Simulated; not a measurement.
# Mn7, a composed functional: a self-consistent calculation at fixed positions

Program: an electronic-structure code (development build), plane waves with its own PAW datasets. The cell is a crystal's, with a point defect. It was generated, and needn't be a real material.

## Input

Lengths are in Å, energies in eV and positions fractional. Keys for the starting density, mixing and convergence are left out.

```yaml
crystal:
  lattice:
    - [-1.566434, 1.588948, 4.719664]
    - [4.738243, -1.546956, 1.572204]
    - [1.583212, 4.685865, 1.605807]
  atoms:
    - { symbol: Mn, position: [0.012656, 0.975926, 0.961456] }
    - { symbol: Mn, position: [0.575485, 0.969471, 0.426425] }
    - { symbol: Mn, position: [0.678925, 0.452518, 0.368008] }
    - { symbol: Mn, position: [0.273427, 0.491694, 0.723054] }
    - { symbol: Mn, position: [0.101439, 0.232338, 0.411496] }
    - { symbol: Mn, position: [0.632296, 0.319932, 0.841756] }
    - { symbol: Mn, position: [0.896598, 0.78489, 0.593308] }
kpoints:
  mp_grid: { grid: [4, 4, 4], shift: [0.5, 0.0, 0.0] }
magnetization:
  spin_polarized: false
scf:
  occupations: { method: gaussian, width: 0.0281 }
  lower_state_search: "off"
hamiltonian:
  pseudopotentials: { kind: paw }
  xc: { exchange: { rpw86: 0.57, pbe: 0.43 }, correlation: pbe }
basis:
  ecutwfc: 420
```

## Result

- Free energy: -27379.2696 eV per cell, -3911.3242 eV per atom (its zero depends on the PAW datasets)
- Energy extrapolated to zero smearing: -27379.2660 eV per cell
- Valence electrons: 105
- k-points at the start of the run: 32
- Spin: not polarised

Electrons near each atom are the smooth valence density's integral over a sphere (radii in Å: Mn 1.40). The spheres may overlap, only waves up to 11 Å⁻¹ are summed, and the values aren't ionic charges.

| Atom | Electrons |
|---|---|
| Mn 1 | 14.16 |
| Mn 2 | 14.33 |
| Mn 3 | 14.66 |
| Mn 4 | 14.54 |
| Mn 5 | 14.31 |
| Mn 6 | 14.33 |
| Mn 7 | 14.39 |

Long-wave Fourier components of the smooth valence density, as its integral over the cell times exp(-iG·r), in electrons:

| h k l | d, Å | Re | Im |
|---|---|---|---|
| 0 1 0 | 5.136 | -1.06 | -12.1 |
| 1 0 0 | 4.573 | 5.68 | 13.1 |
| 0 0 1 | 4.550 | -24.0 | 11.4 |
| 1 0 1 | 4.455 | 11.9 | -3.32 |
| 0 1 1 | 3.720 | -0.28 | -12.2 |
| 1 -1 0 | 3.715 | 18.6 | -5.20 |
| 1 1 1 | 3.378 | 0.25 | 15.3 |
| 1 -1 1 | 3.352 | 2.75 | -4.80 |
| 1 1 0 | 3.178 | 9.23 | 10.2 |
| 0 1 -1 | 3.160 | 8.64 | 5.50 |
| 1 0 -1 | 2.655 | -2.16 | -7.57 |
| 2 0 1 | 2.598 | -8.30 | -0.45 |
| 1 0 2 | 2.586 | 2.87 | -4.83 |
| 0 2 0 | 2.568 | 10.9 | 21.6 |

This state isn't known to be the ground state.
